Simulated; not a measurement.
# Be4Se4, LDA: a self-consistent calculation at fixed positions

Program: an electronic-structure code (development build), plane waves with its own PAW datasets. The cell is strained, with displaced atoms. It was generated, and needn't be a real material.

## Input

Lengths are in Å, energies in eV and positions fractional. Keys for the starting density, mixing and convergence are left out.

```yaml
crystal:
  lattice:
    - [-4.988763, 0.010107, 0.102526]
    - [-0.102526, 0.033538, 5.101552]
    - [2.433011, 4.987201, 2.53305]
  atoms:
    - { symbol: Be, position: [0.994678, 0.015458, 0.015489] }
    - { symbol: Be, position: [0.479502, 0.491591, 0.00063] }
    - { symbol: Be, position: [0.716087, 0.760626, 0.506589] }
    - { symbol: Be, position: [0.216944, 0.307953, 0.456591] }
    - { symbol: Se, position: [0.865318, 0.093639, 0.247832] }
    - { symbol: Se, position: [0.36429, 0.655538, 0.220245] }
    - { symbol: Se, position: [0.68314, 0.86864, 0.784151] }
    - { symbol: Se, position: [0.091846, 0.371893, 0.717142] }
kpoints:
  mp_grid: { grid: [4, 4, 4], shift: [0.5, 0.5, 0.5] }
magnetization:
  spin_polarized: false
scf:
  occupations: { method: fermi_dirac }
  lower_state_search: "off"
hamiltonian:
  pseudopotentials: { kind: paw }
  xc: lda
basis:
  ecutwfc: 420
```

## Result

- Free energy: -21890.8808 eV per cell, -2736.3601 eV per atom (its zero depends on the PAW datasets)
- Energy extrapolated to zero smearing: -21890.8808 eV per cell
- Valence electrons: 72
- k-points at the start of the run: 32
- Spin: not polarised

Electrons near each atom are the smooth valence density's integral over a sphere (radii in Å: Be 1.31, Se 1.40). The spheres may overlap, only waves up to 11 Å⁻¹ are summed, and the values aren't ionic charges.

| Atom | Electrons |
|---|---|
| Be 1 | 2.93 |
| Be 2 | 2.12 |
| Be 3 | 2.46 |
| Be 4 | 2.16 |
| Se 5 | 15.39 |
| Se 6 | 15.44 |
| Se 7 | 15.33 |
| Se 8 | 15.33 |

Long-wave Fourier components of the smooth valence density, as its integral over the cell times exp(-iG·r), in electrons:

| h k l | d, Å | Re | Im |
|---|---|---|---|
| 0 0 1 | 4.975 | 2.89 | -0.69 |
| 0 1 1 | 4.562 | 5.88 | 1.77 |
| 0 1 0 | 4.513 | 3.16 | 3.77 |
| 1 0 0 | 4.464 | 5.82 | 4.77 |
| 1 0 -1 | 4.451 | 0.08 | -2.99 |
| 1 1 0 | 3.639 | 0.49 | 2.86 |
| 1 -1 -1 | 3.494 | 0.00 | -1.78 |
| 1 1 1 | 2.954 | 4.75 | -40.3 |
| 1 1 -1 | 2.920 | 3.73 | 42.2 |
| 1 -1 -2 | 2.868 | -3.11 | -41.6 |
| 1 -1 0 | 2.851 | 2.79 | 41.3 |
| 0 1 2 | 2.797 | -6.07 | 5.23 |
| 1 0 1 | 2.766 | -7.52 | 5.88 |
| 0 1 -1 | 2.764 | -0.22 | 7.56 |

This state isn't known to be the ground state.
